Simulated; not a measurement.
# As3F9, r2SCAN: a self-consistent calculation at fixed positions

Program: an electronic-structure code (development build), plane waves with its own PAW datasets. The cell is a known structure type with other elements put in, then strained and with its atoms displaced. It was generated, and needn't be a real material.

## Input

Lengths are in Å, energies in eV and positions fractional. Keys for the starting density, mixing and convergence are left out.

```yaml
crystal:
  lattice:
    - [2.448732, 4.280593, -0.125853]
    - [-2.6287, 4.384498, -0.120096]
    - [-0.008033, -0.198158, 6.857028]
  atoms:
    - { symbol: As, position: [0.013885, 0.007508, 0.989583] }
    - { symbol: As, position: [0.33126, 0.334607, 0.689528] }
    - { symbol: As, position: [0.632887, 0.654438, 0.350057] }
    - { symbol: F, position: [0.693981, 0.98254, 0.507019] }
    - { symbol: F, position: [0.365736, 0.653602, 0.527024] }
    - { symbol: F, position: [0.988102, 0.320071, 0.494916] }
    - { symbol: F, position: [0.187227, 0.661425, 0.163925] }
    - { symbol: F, position: [0.157229, 0.157322, 0.165768] }
    - { symbol: F, position: [0.69983, 0.127049, 0.17587] }
    - { symbol: F, position: [0.858008, 0.325744, 0.840091] }
    - { symbol: F, position: [0.356107, 0.835615, 0.832757] }
    - { symbol: F, position: [0.822526, 0.858585, 0.82935] }
kpoints:
  mp_grid: { grid: [4, 4, 3], shift: [0.0, 0.0, 0.5] }
magnetization:
  spin_polarized: false
scf:
  occupations: { method: fermi_dirac }
  lower_state_search: "off"
hamiltonian:
  pseudopotentials: { kind: paw }
  xc: r2scan
basis:
  ecutwfc: 500
```

## Result

- Free energy: -21873.9078 eV per cell, -1822.8256 eV per atom (its zero depends on the PAW datasets)
- Energy extrapolated to zero smearing: -21873.8129 eV per cell
- Valence electrons: 108
- k-points at the start of the run: 26
- Spin: not polarised

Electrons near each atom are the smooth valence density's integral over a sphere (radii in Å: As 1.40, F 0.96). The spheres may overlap, only waves up to 11 Å⁻¹ are summed, and the values aren't ionic charges.

| Atom | Electrons |
|---|---|
| As 1 | 16.08 |
| As 2 | 13.46 |
| As 3 | 13.83 |
| F 4 | 6.66 |
| F 5 | 6.74 |
| F 6 | 6.68 |
| F 7 | 6.69 |
| F 8 | 6.81 |
| F 9 | 6.71 |
| F 10 | 6.76 |
| F 11 | 6.73 |
| F 12 | 6.75 |

Long-wave Fourier components of the smooth valence density, as its integral over the cell times exp(-iG·r), in electrons:

| h k l | d, Å | Re | Im |
|---|---|---|---|
| 0 0 1 | 6.849 | 0.57 | 3.49 |
| 0 1 0 | 4.458 | 7.96 | -0.62 |
| 1 1 0 | 4.324 | 10.3 | -4.60 |
| 1 0 0 | 4.300 | 4.64 | -0.42 |
| 0 1 -1 | 3.781 | 12.9 | -2.38 |
| 1 1 -1 | 3.755 | 25.3 | 4.48 |
| 1 0 -1 | 3.695 | 12.8 | -3.76 |
| 0 1 1 | 3.692 | 27.4 | -2.16 |
| 1 0 1 | 3.590 | 27.7 | -4.06 |
| 1 1 1 | 3.565 | 7.37 | -1.93 |
| 0 0 2 | 3.424 | -1.27 | 2.29 |
| 1 1 -2 | 2.763 | -11.3 | -5.11 |
| 0 1 -2 | 2.750 | 26.9 | 2.91 |
| 1 0 -2 | 2.721 | 32.8 | 4.56 |

This state isn't known to be the ground state.
